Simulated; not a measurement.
# CdBr2, a composed functional: a self-consistent calculation at fixed positions

Program: an electronic-structure code (development build), plane waves with its own PAW datasets. The cell is a known structure type with other elements put in, then strained and with its atoms displaced. It was generated, and needn't be a real material.

## Input

Lengths are in Å, energies in eV and positions fractional. Keys for the starting density, mixing and convergence are left out.

```yaml
crystal:
  lattice:
    - [4.093124, 0.01218, -0.052636]
    - [-2.036013, 3.511688, 0.027498]
    - [-0.090865, -2.343012, 6.64762]
  atoms:
    - { symbol: Cd, position: [0.023113, 0.057712, 0.064566] }
    - { symbol: Br, position: [0.199072, 0.471245, 0.750455] }
    - { symbol: Br, position: [0.767683, 0.570409, 0.194937] }
kpoints:
  mp_grid: { grid: [5, 5, 3], shift: [0.5, 0.0, 0.0] }
magnetization:
  spin_polarized: false
scf:
  occupations: { method: fermi_dirac }
  lower_state_search: "off"
hamiltonian:
  pseudopotentials: { kind: paw }
  xc: { exchange: r2scan, correlation: pbesol }
basis:
  ecutwfc: 500
```

## Result

- Free energy: -13876.7586 eV per cell, -4625.5862 eV per atom (its zero depends on the PAW datasets)
- Energy extrapolated to zero smearing: -13876.7586 eV per cell
- Valence electrons: 34
- k-points at the start of the run: 38
- Spin: not polarised

Electrons near each atom are the smooth valence density's integral over a sphere (radii in Å: Cd 1.40, Br 1.40). The spheres may overlap, only waves up to 11 Å⁻¹ are summed, and the values aren't ionic charges.

| Atom | Electrons |
|---|---|
| Cd 1 | 18.79 |
| Br 2 | 6.06 |
| Br 3 | 6.42 |

Long-wave Fourier components of the smooth valence density, as its integral over the cell times exp(-iG·r), in electrons:

| h k l | d, Å | Re | Im |
|---|---|---|---|
| 0 0 1 | 6.647 | 18.5 | -6.50 |
| 1 -1 0 | 3.487 | 15.0 | 3.32 |
| 1 0 0 | 3.479 | 16.0 | -1.95 |
| 0 1 -1 | 3.464 | 11.3 | 1.67 |
| 1 0 -1 | 3.365 | 7.45 | 4.14 |
| 0 0 2 | 3.323 | 3.82 | -12.5 |
| 0 1 0 | 3.318 | 6.85 | -4.17 |
| 1 -1 1 | 3.303 | 7.97 | -5.26 |
| 1 -1 -1 | 2.911 | 16.1 | 8.10 |
| 0 1 -2 | 2.873 | 15.4 | 3.81 |
| 1 0 1 | 2.861 | 16.1 | -5.47 |
| 1 0 -2 | 2.679 | 7.29 | 8.25 |
| 0 1 1 | 2.639 | 9.35 | -8.47 |
| 1 -1 2 | 2.614 | 8.43 | -7.87 |

This state isn't known to be the ground state.
